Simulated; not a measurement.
# YB2, r2SCAN: a self-consistent calculation at fixed positions

Program: an electronic-structure code (development build), plane waves with its own PAW datasets. The cell is a known structure type with other elements put in, at an estimated volume. It was generated, and needn't be a real material.

## Input

Lengths are in Å, energies in eV and positions fractional. Keys for the starting density, mixing and convergence are left out.

```yaml
crystal:
  lattice:
    - [1.672444, 2.896759, 0.0]
    - [-1.672444, 2.896759, 0.0]
    - [0.0, 0.0, 3.737781]
  atoms:
    - { symbol: "Y", position: [0.0, 0.0, 0.0] }
    - { symbol: B, position: [0.3333, 0.3334, 0.5] }
    - { symbol: B, position: [0.6666, 0.6667, 0.5] }
kpoints:
  mp_grid: { grid: [6, 6, 5], shift: [0.0, 0.0, 0.5] }
magnetization:
  spin_polarized: false
scf:
  occupations: { method: fermi_dirac }
  lower_state_search: "off"
hamiltonian:
  pseudopotentials: { kind: paw }
  xc: r2scan
basis:
  ecutwfc: 500
```

## Result

- Free energy: -4174.7176 eV per cell, -1391.5725 eV per atom (its zero depends on the PAW datasets)
- Energy extrapolated to zero smearing: -4174.7070 eV per cell
- Valence electrons: 17
- k-points at the start of the run: 39
- Spin: not polarised

Electrons near each atom are the smooth valence density's integral over a sphere (radii in Å: Y 1.40, B 1.15). The spheres may overlap, only waves up to 11 Å⁻¹ are summed, and the values aren't ionic charges.

| Atom | Electrons |
|---|---|
| Y 1 | 9.13 |
| B 2 | 2.94 |
| B 3 | 2.94 |

Long-wave Fourier components of the smooth valence density, as the integral over the cell of the density times exp(-iG·r), in electrons:

| h k l | d, Å | Re | Im |
|---|---|---|---|
| 0 0 1 | 3.738 | 2.91 | 0.00 |
| 1 1 0 | 2.897 | 3.70 | 0.00 |
| 0 1 0 | 2.897 | 3.70 | 0.00 |
| 1 0 0 | 2.897 | 3.70 | 0.00 |
| 1 1 1 | 2.290 | 4.44 | 0.00 |
| 1 1 -1 | 2.290 | 4.44 | 0.00 |
| 0 1 1 | 2.290 | 4.44 | 0.00 |
| 0 1 -1 | 2.290 | 4.44 | 0.00 |
| 1 0 1 | 2.290 | 4.44 | 0.00 |
| 1 0 -1 | 2.290 | 4.44 | 0.00 |
| 0 0 2 | 1.869 | 3.00 | 0.00 |
| 1 2 0 | 1.672 | 2.05 | 0.00 |
| 2 1 0 | 1.672 | 2.05 | 0.00 |
| 1 -1 0 | 1.672 | 2.05 | 0.00 |

This state isn't known to be the ground state.
